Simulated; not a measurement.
# Al15N16, r2SCAN: a self-consistent calculation at fixed positions

Program: an electronic-structure code (development build), plane waves with its own PAW datasets. The cell is a slab in vacuum. It was generated, and needn't be a real material.

## Input

Lengths are in Å, energies in eV and positions fractional. Keys for the starting density, mixing and convergence are left out.

```yaml
crystal:
  lattice:
    - [12.52617115, 0.0, 0.0]
    - [-6.26308557, 10.84798243, 0.0]
    - [0.0, 0.0, 12.0]
  atoms:
    - { symbol: Al, position: [0.0, 0.25, 0.5] }
    - { symbol: Al, position: [0.0, 0.5, 0.5] }
    - { symbol: Al, position: [0.0, 0.75, 0.5] }
    - { symbol: Al, position: [0.25, 0.0, 0.5] }
    - { symbol: Al, position: [0.25, 0.25, 0.5] }
    - { symbol: Al, position: [0.25, 0.5, 0.5] }
    - { symbol: Al, position: [0.25, 0.75, 0.5] }
    - { symbol: Al, position: [0.5, 0.0, 0.5] }
    - { symbol: Al, position: [0.5, 0.25, 0.5] }
    - { symbol: Al, position: [0.5, 0.5, 0.5] }
    - { symbol: Al, position: [0.5, 0.75, 0.5] }
    - { symbol: Al, position: [0.75, 0.0, 0.5] }
    - { symbol: Al, position: [0.75, 0.25, 0.5] }
    - { symbol: Al, position: [0.75, 0.5, 0.5] }
    - { symbol: Al, position: [0.75, 0.75, 0.5] }
    - { symbol: "N", position: [0.085890106, 0.171780212, 0.5], spin: 0.3333 }
    - { symbol: "N", position: [0.083333333, 0.416666667, 0.5] }
    - { symbol: "N", position: [0.083333333, 0.666666667, 0.5] }
    - { symbol: "N", position: [0.085890106, 0.914109894, 0.5], spin: 0.3333 }
    - { symbol: "N", position: [0.333333333, 0.166666667, 0.5] }
    - { symbol: "N", position: [0.333333333, 0.416666667, 0.5] }
    - { symbol: "N", position: [0.333333333, 0.666666667, 0.5] }
    - { symbol: "N", position: [0.333333333, 0.916666667, 0.5] }
    - { symbol: "N", position: [0.583333333, 0.166666667, 0.5] }
    - { symbol: "N", position: [0.583333333, 0.416666667, 0.5] }
    - { symbol: "N", position: [0.583333333, 0.666666667, 0.5] }
    - { symbol: "N", position: [0.583333333, 0.916666667, 0.5] }
    - { symbol: "N", position: [0.833333333, 0.166666667, 0.5] }
    - { symbol: "N", position: [0.833333333, 0.416666667, 0.5] }
    - { symbol: "N", position: [0.833333333, 0.666666667, 0.5] }
    - { symbol: "N", position: [0.828219788, 0.914109894, 0.5], spin: 0.3333 }
kpoints:
  mp_grid: { grid: [2, 2, 1], shift: [0.0, 0.0, 0.0] }
magnetization:
  spin_polarized: true
scf:
  occupations: { method: fermi_dirac }
hamiltonian:
  pseudopotentials: { kind: paw }
  xc: r2scan
basis:
  ecutwfc: 500
total_charge: -2
```

## Result

- Free energy: -14288.2482 eV per cell, -460.9112 eV per atom (its zero depends on the PAW datasets)
- Energy extrapolated to zero smearing: -14288.1847 eV per cell
- Valence electrons: 127
- k-points at the start of the run: 2
- Spin: collinear
- Total spin moment of the cell: about 1.0 μB

Electrons near each atom are the smooth valence density's integral over a sphere (radii in Å: Al 1.40, N 1.02). The spheres may overlap, only waves up to 11 Å⁻¹ are summed, and the values aren't ionic charges. The spin moments are the program's own, from other spheres that don't overlap.

| Atom | Electrons | Spin moment, μB |
|---|---|---|
| Al 1 | 3.44 | 0.00 |
| Al 2 | 3.39 | 0.00 |
| Al 3 | 3.44 | 0.00 |
| Al 4 | 3.44 | 0.00 |
| Al 5 | 3.44 | 0.00 |
| Al 6 | 3.36 | 0.00 |
| Al 7 | 3.36 | 0.00 |
| Al 8 | 3.39 | 0.00 |
| Al 9 | 3.39 | 0.00 |
| Al 10 | 3.39 | 0.00 |
| Al 11 | 3.36 | 0.00 |
| Al 12 | 3.44 | 0.00 |
| Al 13 | 3.39 | 0.00 |
| Al 14 | 3.39 | 0.00 |
| Al 15 | 3.44 | 0.00 |
| N 16 | 4.86 | 0.25 |
| N 17 | 5.14 | 0.01 |
| N 18 | 5.14 | 0.01 |
| N 19 | 4.86 | 0.25 |
| N 20 | 5.14 | 0.00 |
| N 21 | 5.14 | 0.01 |
| N 22 | 5.14 | 0.00 |
| N 23 | 5.14 | 0.01 |
| N 24 | 5.14 | 0.00 |
| N 25 | 5.14 | 0.00 |
| N 26 | 5.14 | 0.01 |
| N 27 | 5.14 | 0.01 |
| N 28 | 5.14 | 0.00 |
| N 29 | 5.14 | 0.00 |
| N 30 | 5.14 | 0.00 |
| N 31 | 4.86 | 0.25 |

Long-wave Fourier components of the smooth valence density, as its integral over the cell times exp(-iG·r), in electrons:

| h k l | d, Å | Re | Im |
|---|---|---|---|
| 0 0 1 | 12.000 | -121 | 0.00 |
| 1 0 0 | 10.848 | -2.28 | -0.11 |
| 1 -1 0 | 10.848 | -2.28 | 0.11 |
| 0 1 0 | 10.848 | -2.28 | 0.11 |
| 1 0 1 | 8.047 | 2.17 | 0.09 |
| 1 0 -1 | 8.047 | 2.17 | 0.09 |
| 1 -1 1 | 8.047 | 2.17 | -0.09 |
| 1 -1 -1 | 8.047 | 2.17 | -0.09 |
| 0 1 1 | 8.047 | 2.17 | -0.09 |
| 0 1 -1 | 8.047 | 2.17 | -0.09 |
| 2 -1 0 | 6.263 | -2.16 | 0.00 |
| 1 1 0 | 6.263 | -2.16 | 0.00 |
| 1 -2 0 | 6.263 | -2.16 | 0.00 |
| 0 0 2 | 6.000 | 105 | 0.00 |

This state isn't known to be the ground state.
